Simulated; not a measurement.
# Fe2O6Bi2, PBE: a self-consistent calculation at fixed positions

Program: an electronic-structure code (development build), plane waves with its own PAW datasets. The cell matches entry 1531017 of the Crystallography Open Database, at 0.997 times its volume per atom.

## Input

Lengths are in Å, energies in eV and positions fractional. Keys for the starting density, mixing and convergence are left out.

```yaml
crystal:
  lattice:
    - [3.97541757, 3.9477566, 0.0]
    - [0.05512215, 3.97512787, 3.94766669]
    - [3.97541757, 0.02737127, 3.94766669]
  atoms:
    - { symbol: Fe, position: [0.25, 0.25, 0.25] }
    - { symbol: Fe, position: [0.75, 0.75, 0.75] }
    - { symbol: O, position: [0.0, 0.5, 0.0] }
    - { symbol: O, position: [0.5, 0.0, 0.5] }
    - { symbol: O, position: [0.0, 0.0, 0.5] }
    - { symbol: O, position: [0.5, 0.5, 0.0] }
    - { symbol: O, position: [0.0, 0.5, 0.5] }
    - { symbol: O, position: [0.5, 0.0, 0.0] }
    - { symbol: Bi, position: [0.0, 0.0, 0.0] }
    - { symbol: Bi, position: [0.5, 0.5, 0.5] }
kpoints:
  mp_grid: { grid: [4, 4, 4], shift: [0.0, 0.0, 0.0] }
magnetization:
  spin_polarized: true
scf:
  occupations: { method: fermi_dirac }
hamiltonian:
  pseudopotentials: { kind: paw }
  xc: pbe
basis:
  ecutwfc: 420
```

## Result

- Free energy: -37154.0632 eV per cell, -3715.4063 eV per atom (its zero depends on the PAW datasets)
- Energy extrapolated to zero smearing: -37153.9666 eV per cell
- Valence electrons: 98
- k-points at the start of the run: 13
- Spin: collinear
- Total spin moment of the cell: about 6.9 μB

Electrons near each atom are the smooth valence density's integral over a sphere (radii in Å: Fe 1.40, O 0.95, Bi 1.40). The spheres may overlap, only waves up to 11 Å⁻¹ are summed, and the values aren't ionic charges. The spin moments are the program's own, from other spheres that don't overlap.

| Atom | Electrons | Spin moment, μB |
|---|---|---|
| Fe 1 | 16.28 | 2.87 |
| Fe 2 | 16.28 | 2.87 |
| O 3 | 5.61 | 0.10 |
| O 4 | 5.61 | 0.10 |
| O 5 | 5.61 | 0.10 |
| O 6 | 5.61 | 0.10 |
| O 7 | 5.61 | 0.10 |
| O 8 | 5.61 | 0.10 |
| Bi 9 | 12.35 | -0.01 |
| Bi 10 | 12.35 | -0.01 |

Long-wave Fourier components of the smooth valence density, as its integral over the cell times exp(-iG·r), in electrons:

| h k l | d, Å | Re | Im |
|---|---|---|---|
| 1 0 1 | 3.948 | -16.1 | 0.00 |
| 1 1 0 | 3.948 | -16.1 | 0.00 |
| 0 1 1 | 3.948 | -16.1 | 0.00 |
| 1 2 1 | 2.801 | 27.5 | 0.00 |
| 2 1 1 | 2.801 | 27.5 | 0.00 |
| 1 1 2 | 2.801 | 27.5 | 0.00 |
| 0 1 -1 | 2.782 | 27.4 | 0.00 |
| 1 -1 0 | 2.782 | 27.4 | 0.00 |
| 1 0 -1 | 2.782 | 27.4 | 0.00 |
| 2 2 2 | 2.295 | 13.7 | 0.00 |
| 0 2 0 | 2.274 | 13.4 | 0.00 |
| 0 0 2 | 2.274 | 13.4 | 0.00 |
| 2 0 0 | 2.274 | 13.4 | 0.00 |
| 2 0 2 | 1.974 | 42.8 | 0.00 |

This state isn't known to be the ground state.
